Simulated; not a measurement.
# NdRh2Ge2, PBE: a self-consistent calculation at fixed positions

Program: an electronic-structure code (development build), plane waves with its own PAW datasets. The cell is strained, with displaced atoms. It was generated, and needn't be a real material.

## Input

Lengths are in Å, energies in eV and positions fractional. Keys for the starting density, mixing and convergence are left out.

```yaml
crystal:
  lattice:
    - [0.016137, 4.162361, 0.011589]
    - [4.205537, 0.016137, 0.055228]
    - [2.041931, 2.07479, -5.19358]
  atoms:
    - { symbol: Nd, position: [0.022571, 0.934325, 0.042951] }
    - { symbol: Rh, position: [0.728909, 0.212891, 0.483424] }
    - { symbol: Rh, position: [0.340107, 0.78618, 0.467807] }
    - { symbol: Ge, position: [0.361258, 0.362101, 0.272261] }
    - { symbol: Ge, position: [0.669247, 0.594354, 0.710717] }
kpoints:
  mp_grid: { grid: [5, 5, 4], shift: [0.5, 0.0, 0.5] }
magnetization:
  spin_polarized: false
scf:
  occupations: { method: fermi_dirac }
  lower_state_search: "off"
hamiltonian:
  pseudopotentials: { kind: paw }
  xc: pbe
basis:
  ecutwfc: 420
```

## Result

- Free energy: -28727.8704 eV per cell, -5745.5741 eV per atom (its zero depends on the PAW datasets)
- Energy extrapolated to zero smearing: -28727.5446 eV per cell
- Valence electrons: 76
- k-points at the start of the run: 50
- Spin: not polarised

Electrons near each atom are the smooth valence density's integral over a sphere (radii in Å: Nd 1.40, Rh 1.40, Ge 1.40). The spheres may overlap, only waves up to 11 Å⁻¹ are summed, and the values aren't ionic charges.

| Atom | Electrons |
|---|---|
| Nd 1 | 11.50 |
| Rh 2 | 16.67 |
| Rh 3 | 16.69 |
| Ge 4 | 13.65 |
| Ge 5 | 13.36 |

Long-wave Fourier components of the smooth valence density, as its integral over the cell times exp(-iG·r), in electrons:

| h k l | d, Å | Re | Im |
|---|---|---|---|
| 0 0 1 | 5.226 | -23.1 | -7.50 |
| 0 1 0 | 3.937 | -2.48 | 1.27 |
| 1 0 0 | 3.874 | -12.5 | 1.85 |
| 0 1 1 | 3.865 | -7.10 | -1.60 |
| 1 0 1 | 3.860 | 0.05 | -3.27 |
| 1 1 1 | 2.969 | 7.21 | 2.95 |
| 1 -1 0 | 2.947 | 3.00 | -3.06 |
| 0 1 -1 | 2.718 | 13.5 | 5.65 |
| 1 0 -1 | 2.679 | 28.9 | -4.49 |
| 1 0 2 | 2.664 | 14.5 | -3.77 |
| 0 1 2 | 2.648 | 24.2 | 4.14 |
| 0 0 2 | 2.613 | 5.89 | 1.13 |
| 1 1 0 | 2.607 | 18.3 | -2.01 |
| 1 -1 1 | 2.583 | 22.8 | -5.22 |

This state isn't known to be the ground state.
